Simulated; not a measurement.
# SnSb, RPBE: a self-consistent calculation at fixed positions

Program: an electronic-structure code (development build), plane waves with its own PAW datasets. The cell is a known structure type with other elements put in, at an estimated volume, with no exact symmetry. It was generated, and needn't be a real material.

## Input

Lengths are in Å, energies in eV and positions fractional. Keys for the starting density, mixing and convergence are left out.

```yaml
crystal:
  lattice:
    - [-0.09942436, 2.96664897, 3.00345174]
    - [2.93042778, -0.02720415, 2.93123153]
    - [2.9347161, 2.89871708, -0.03149347]
  atoms:
    - { symbol: Sn, position: [0.004563, 0.006933, 0.001199] }
    - { symbol: Sb, position: [0.507821, 0.513271, 0.492143] }
kpoints:
  mp_grid: { grid: [5, 5, 5], shift: [0.0, 0.0, 0.5] }
magnetization:
  spin_polarized: false
scf:
  occupations: { method: fermi_dirac }
  lower_state_search: "off"
hamiltonian:
  pseudopotentials: { kind: paw }
  xc: rpbe
basis:
  ecutwfc: 420
```

## Result

- Free energy: -12525.7231 eV per cell, -6262.8615 eV per atom (its zero depends on the PAW datasets)
- Energy extrapolated to zero smearing: -12525.7091 eV per cell
- Valence electrons: 29
- k-points at the start of the run: 63
- Spin: not polarised

Electrons near each atom are the smooth valence density's integral over a sphere (radii in Å: Sn 1.40, Sb 1.40). The spheres may overlap, only waves up to 11 Å⁻¹ are summed, and the values aren't ionic charges.

| Atom | Electrons |
|---|---|
| Sn 1 | 12.25 |
| Sb 2 | 13.17 |

Long-wave Fourier components of the smooth valence density, as its integral over the cell times exp(-iG·r), in electrons:

| h k l | d, Å | Re | Im |
|---|---|---|---|
| 1 0 0 | 3.522 | -0.81 | 0.23 |
| 0 0 1 | 3.416 | -0.78 | -0.55 |
| 0 1 0 | 3.411 | -0.77 | 0.42 |
| 1 1 1 | 3.369 | -0.78 | 0.10 |
| 1 1 0 | 2.982 | 16.8 | -1.75 |
| 0 1 1 | 2.980 | 16.9 | -0.71 |
| 1 0 1 | 2.945 | 16.7 | -0.29 |
| 1 0 -1 | 2.145 | 12.0 | -0.74 |
| 1 -1 0 | 2.129 | 11.9 | 0.30 |
| 2 1 1 | 2.109 | 11.7 | -1.42 |
| 0 1 -1 | 2.082 | 11.6 | -1.01 |
| 1 2 1 | 2.072 | 11.4 | -1.68 |
| 1 1 2 | 2.062 | 11.4 | -0.68 |
| 1 -1 -1 | 1.831 | -0.61 | 0.18 |

This state isn't known to be the ground state.
